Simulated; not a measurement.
# Co, PBE: a self-consistent calculation at fixed positions

Program: an electronic-structure code (development build), plane waves with its own PAW datasets. The cell is a known structure type with other elements put in, at an estimated volume. It was generated, and needn't be a real material.

## Input

Lengths are in Å, energies in eV and positions fractional. Keys for the starting density, mixing and convergence are left out.

```yaml
crystal:
  lattice:
    - [-1.405291, 1.405291, 1.405291]
    - [1.405291, -1.405291, 1.405291]
    - [1.405291, 1.405291, -1.405291]
  atoms:
    - { symbol: Co, position: [0.0, 0.0, 0.0] }
kpoints:
  mp_grid: { grid: [9, 9, 9], shift: [0.0, 0.0, 0.0] }
magnetization:
  spin_polarized: false
scf:
  occupations: { method: methfessel_paxton, width: 0.0457 }
  lower_state_search: "off"
hamiltonian:
  pseudopotentials: { kind: paw }
  xc: pbe
basis:
  ecutwfc: 420
```

## Result

- Free energy: -5125.6651 eV per cell, -5125.6651 eV per atom (its zero depends on the PAW datasets)
- Energy extrapolated to zero smearing: -5125.6654 eV per cell
- Valence electrons: 17
- k-points at the start of the run: 35
- Spin: not polarised

Electrons near each atom are the smooth valence density's integral over a sphere (radii in Å: Co 1.39). The spheres may overlap, only waves up to 11 Å⁻¹ are summed, and the values aren't ionic charges.

| Atom | Electrons |
|---|---|
| Co 1 | 16.91 |

Long-wave Fourier components of the smooth valence density, as its integral over the cell times exp(-iG·r), in electrons:

| h k l | d, Å | Re | Im |
|---|---|---|---|
| 0 0 1 | 1.987 | 9.46 | 0.00 |
| 0 1 0 | 1.987 | 9.46 | 0.00 |
| 0 1 -1 | 1.987 | 9.46 | 0.00 |
| 1 0 0 | 1.987 | 9.46 | 0.00 |
| 1 0 -1 | 1.987 | 9.46 | 0.00 |
| 1 -1 0 | 1.987 | 9.46 | 0.00 |
| 1 1 -1 | 1.405 | 6.50 | 0.00 |
| 1 -1 1 | 1.405 | 6.50 | 0.00 |
| 1 -1 -1 | 1.405 | 6.50 | 0.00 |
| 2 -1 -1 | 1.147 | 4.67 | 0.00 |
| 0 1 1 | 1.147 | 4.67 | 0.00 |
| 0 1 -2 | 1.147 | 4.67 | 0.00 |
| 0 2 -1 | 1.147 | 4.67 | 0.00 |
| 1 0 1 | 1.147 | 4.67 | 0.00 |

This state isn't known to be the ground state.
